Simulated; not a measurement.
# Sn2In2Li4S8, r2SCAN: a self-consistent calculation at fixed positions

Program: an electronic-structure code (development build), plane waves with its own PAW datasets. The cell is a known structure type with other elements put in, at an estimated volume. It was generated, and needn't be a real material.

## Input

Lengths are in Å, energies in eV and positions fractional. Keys for the starting density, mixing and convergence are left out.

```yaml
crystal:
  lattice:
    - [7.920511, 0.0, 0.0]
    - [0.0, 7.011905, 0.0]
    - [0.0, 0.0, 6.519522]
  atoms:
    - { symbol: Sn, position: [0.0, 0.85255, 0.37172] }
    - { symbol: Sn, position: [0.5, 0.14745, 0.87172] }
    - { symbol: In, position: [0.5, 0.82613, 0.37507] }
    - { symbol: In, position: [0.0, 0.17387, 0.87507] }
    - { symbol: Li, position: [0.7546, 0.6689, 0.877] }
    - { symbol: Li, position: [0.7454, 0.3311, 0.377] }
    - { symbol: Li, position: [0.2454, 0.6689, 0.877] }
    - { symbol: Li, position: [0.2546, 0.3311, 0.377] }
    - { symbol: S, position: [0.0, 0.86589, 0.77174] }
    - { symbol: S, position: [0.5, 0.13411, 0.27174] }
    - { symbol: S, position: [0.72929, 0.66872, 0.25376] }
    - { symbol: S, position: [0.77071, 0.33128, 0.75376] }
    - { symbol: S, position: [0.27071, 0.66872, 0.25376] }
    - { symbol: S, position: [0.22929, 0.33128, 0.75376] }
    - { symbol: S, position: [0.5, 0.80719, 0.72108] }
    - { symbol: S, position: [0.0, 0.19281, 0.22108] }
kpoints:
  mp_grid: { grid: [3, 3, 3], shift: [0.0, 0.0, 0.5] }
magnetization:
  spin_polarized: false
scf:
  occupations: { method: gaussian, width: 0.0159 }
  lower_state_search: "off"
hamiltonian:
  pseudopotentials: { kind: paw }
  xc: r2scan
basis:
  ecutwfc: 500
```

## Result

- Free energy: -31380.5132 eV per cell, -1961.2821 eV per atom (its zero depends on the PAW datasets)
- Energy extrapolated to zero smearing: -31380.5123 eV per cell
- Valence electrons: 114
- k-points at the start of the run: 8
- Spin: not polarised

Electrons near each atom are the smooth valence density's integral over a sphere (radii in Å: Sn 1.40, In 1.40, Li 1.40, S 1.32). The spheres may overlap, only waves up to 11 Å⁻¹ are summed, and the values aren't ionic charges.

| Atom | Electrons |
|---|---|
| Sn 1 | 12.10 |
| Sn 2 | 12.10 |
| In 3 | 12.06 |
| In 4 | 12.06 |
| Li 5 | 2.76 |
| Li 6 | 2.76 |
| Li 7 | 2.76 |
| Li 8 | 2.76 |
| S 9 | 5.47 |
| S 10 | 5.47 |
| S 11 | 5.45 |
| S 12 | 5.45 |
| S 13 | 5.45 |
| S 14 | 5.45 |
| S 15 | 5.48 |
| S 16 | 5.48 |

Long-wave Fourier components of the smooth valence density, as its integral over the cell times exp(-iG·r), in electrons:

| h k l | d, Å | Re | Im |
|---|---|---|---|
| 0 1 0 | 7.012 | 20.6 | 0.00 |
| 1 1 0 | 5.250 | 0.00 | -4.31 |
| 1 -1 0 | 5.250 | 0.00 | 4.31 |
| 1 0 1 | 5.034 | 2.42 | 1.25 |
| 1 0 -1 | 5.034 | 2.42 | -1.25 |
| 0 1 1 | 4.775 | 20.2 | -19.8 |
| 0 1 -1 | 4.775 | -20.2 | -19.8 |
| 1 1 1 | 4.089 | -1.10 | -1.19 |
| 1 1 -1 | 4.089 | -1.10 | 1.19 |
| 1 -1 1 | 4.089 | -1.10 | -1.19 |
| 1 -1 -1 | 4.089 | -1.10 | 1.19 |
| 2 0 0 | 3.960 | 29.7 | 0.00 |
| 0 2 0 | 3.506 | -32.0 | 0.00 |
| 2 1 0 | 3.448 | 35.4 | 0.00 |

This state isn't known to be the ground state.
